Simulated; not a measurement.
# Mo2Ga2, r2SCAN: a self-consistent calculation at fixed positions

Program: an electronic-structure code (development build), plane waves with its own PAW datasets. The cell is a known structure type with other elements put in, at an estimated volume. It was generated, and needn't be a real material.

## Input

Lengths are in Å, energies in eV and positions fractional. Keys for the starting density, mixing and convergence are left out.

```yaml
crystal:
  lattice:
    - [3.63937158, 0.0, 0.0]
    - [1.81968579, -4.81613034, 0.0]
    - [0.0, 0.0, -3.59401712]
  atoms:
    - { symbol: Mo, position: [0.1445, 0.711, 0.75] }
    - { symbol: Mo, position: [0.8555, 0.289, 0.25] }
    - { symbol: Ga, position: [0.435, 0.13, 0.75] }
    - { symbol: Ga, position: [0.565, 0.87, 0.25] }
kpoints:
  mp_grid: { grid: [5, 4, 5], shift: [0.5, 0.0, 0.5] }
magnetization:
  spin_polarized: false
scf:
  occupations: { method: fermi_dirac, width: 0.1372 }
  lower_state_search: "off"
hamiltonian:
  pseudopotentials: { kind: paw }
  xc: r2scan
basis:
  ecutwfc: 500
```

## Result

- Free energy: -17514.4155 eV per cell, -4378.6039 eV per atom (its zero depends on the PAW datasets)
- Energy extrapolated to zero smearing: -17514.3272 eV per cell
- Valence electrons: 54
- k-points at the start of the run: 33
- Spin: not polarised

Electrons near each atom are the smooth valence density's integral over a sphere (radii in Å: Mo 1.40, Ga 1.40). The spheres may overlap, only waves up to 11 Å⁻¹ are summed, and the values aren't ionic charges.

| Atom | Electrons |
|---|---|
| Mo 1 | 12.49 |
| Mo 2 | 12.49 |
| Ga 3 | 12.87 |
| Ga 4 | 12.87 |

Long-wave Fourier components of the smooth valence density, as its integral over the cell times exp(-iG·r), in electrons:

| h k l | d, Å | Re | Im |
|---|---|---|---|
| 0 1 0 | 4.816 | 9.87 | 0.00 |
| 1 0 0 | 3.405 | -7.15 | 0.00 |
| 1 1 0 | 3.405 | -7.16 | 0.00 |
| 0 1 1 | 2.880 | -1.26 | 0.00 |
| 0 1 -1 | 2.880 | 1.26 | 0.00 |
| 1 0 1 | 2.472 | 15.9 | 0.00 |
| 1 0 -1 | 2.472 | -15.9 | 0.00 |
| 1 1 1 | 2.472 | -15.9 | 0.00 |
| 1 1 -1 | 2.472 | 15.9 | 0.00 |
| 0 2 0 | 2.408 | -11.2 | 0.00 |
| 1 2 0 | 2.408 | -16.0 | 0.00 |
| 1 -1 0 | 2.408 | -16.0 | 0.00 |
| 0 2 1 | 2.001 | 17.8 | 0.00 |
| 0 2 -1 | 2.001 | -17.8 | 0.00 |

This state isn't known to be the ground state.
